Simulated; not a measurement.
# Ho2Si4Co2, PBE: a self-consistent calculation at fixed positions

Program: an electronic-structure code (development build), plane waves with its own PAW datasets. The cell is strained, with displaced atoms. It was generated, and needn't be a real material.

## Input

Lengths are in Å, energies in eV and positions fractional. Keys for the starting density, mixing and convergence are left out.

```yaml
crystal:
  lattice:
    - [3.914513, 0.023756, -0.028129]
    - [1.908766, -7.982316, 0.040775]
    - [0.027857, 0.026607, -3.879723]
  atoms:
    - { symbol: Ho, position: [0.077926, 0.796056, 0.754665] }
    - { symbol: Ho, position: [0.899937, 0.243498, 0.303557] }
    - { symbol: Si, position: [0.238345, 0.511564, 0.298038] }
    - { symbol: Si, position: [0.7945, 0.510644, 0.777041] }
    - { symbol: Si, position: [0.445168, 0.108127, 0.827331] }
    - { symbol: Si, position: [0.515225, 0.932408, 0.257249] }
    - { symbol: Co, position: [0.692832, 0.61462, 0.212483] }
    - { symbol: Co, position: [0.303654, 0.34344, 0.694824] }
kpoints:
  mp_grid: { grid: [5, 3, 5], shift: [0.5, 0.0, 0.5] }
magnetization:
  spin_polarized: false
scf:
  occupations: { method: fermi_dirac }
  lower_state_search: "off"
hamiltonian:
  pseudopotentials: { kind: paw }
  xc: pbe
basis:
  ecutwfc: 420
```

## Result

- Free energy: -35431.7479 eV per cell, -4428.9685 eV per atom (its zero depends on the PAW datasets)
- Energy extrapolated to zero smearing: -35431.0842 eV per cell
- Valence electrons: 92
- k-points at the start of the run: 38
- Spin: not polarised

Electrons near each atom are the smooth valence density's integral over a sphere (radii in Å: Ho 1.40, Si 1.40, Co 1.39). The spheres may overlap, only waves up to 11 Å⁻¹ are summed, and the values aren't ionic charges.

| Atom | Electrons |
|---|---|
| Ho 1 | 19.08 |
| Ho 2 | 19.25 |
| Si 3 | 4.33 |
| Si 4 | 4.60 |
| Si 5 | 4.10 |
| Si 6 | 3.56 |
| Co 7 | 17.74 |
| Co 8 | 17.77 |

Long-wave Fourier components of the smooth valence density, as its integral over the cell times exp(-iG·r), in electrons:

| h k l | d, Å | Re | Im |
|---|---|---|---|
| 0 1 0 | 7.993 | -15.9 | -3.88 |
| 0 2 0 | 3.997 | -27.5 | 5.46 |
| 0 0 1 | 3.879 | -5.67 | 0.19 |
| 1 0 0 | 3.812 | 14.0 | 1.25 |
| 1 1 0 | 3.791 | 3.10 | -3.00 |
| 0 1 -1 | 3.509 | 8.33 | 4.69 |
| 0 1 1 | 3.471 | -6.61 | 17.0 |
| 1 -1 0 | 3.173 | 11.3 | -5.50 |
| 1 2 0 | 3.137 | 5.91 | 10.2 |
| 0 2 -1 | 2.803 | 34.9 | -1.53 |
| 0 2 1 | 2.765 | -22.9 | -11.7 |
| 1 0 1 | 2.743 | 30.4 | 6.42 |
| 1 1 1 | 2.726 | -38.5 | -4.17 |
| 1 1 -1 | 2.697 | 35.8 | -1.21 |

This state isn't known to be the ground state.
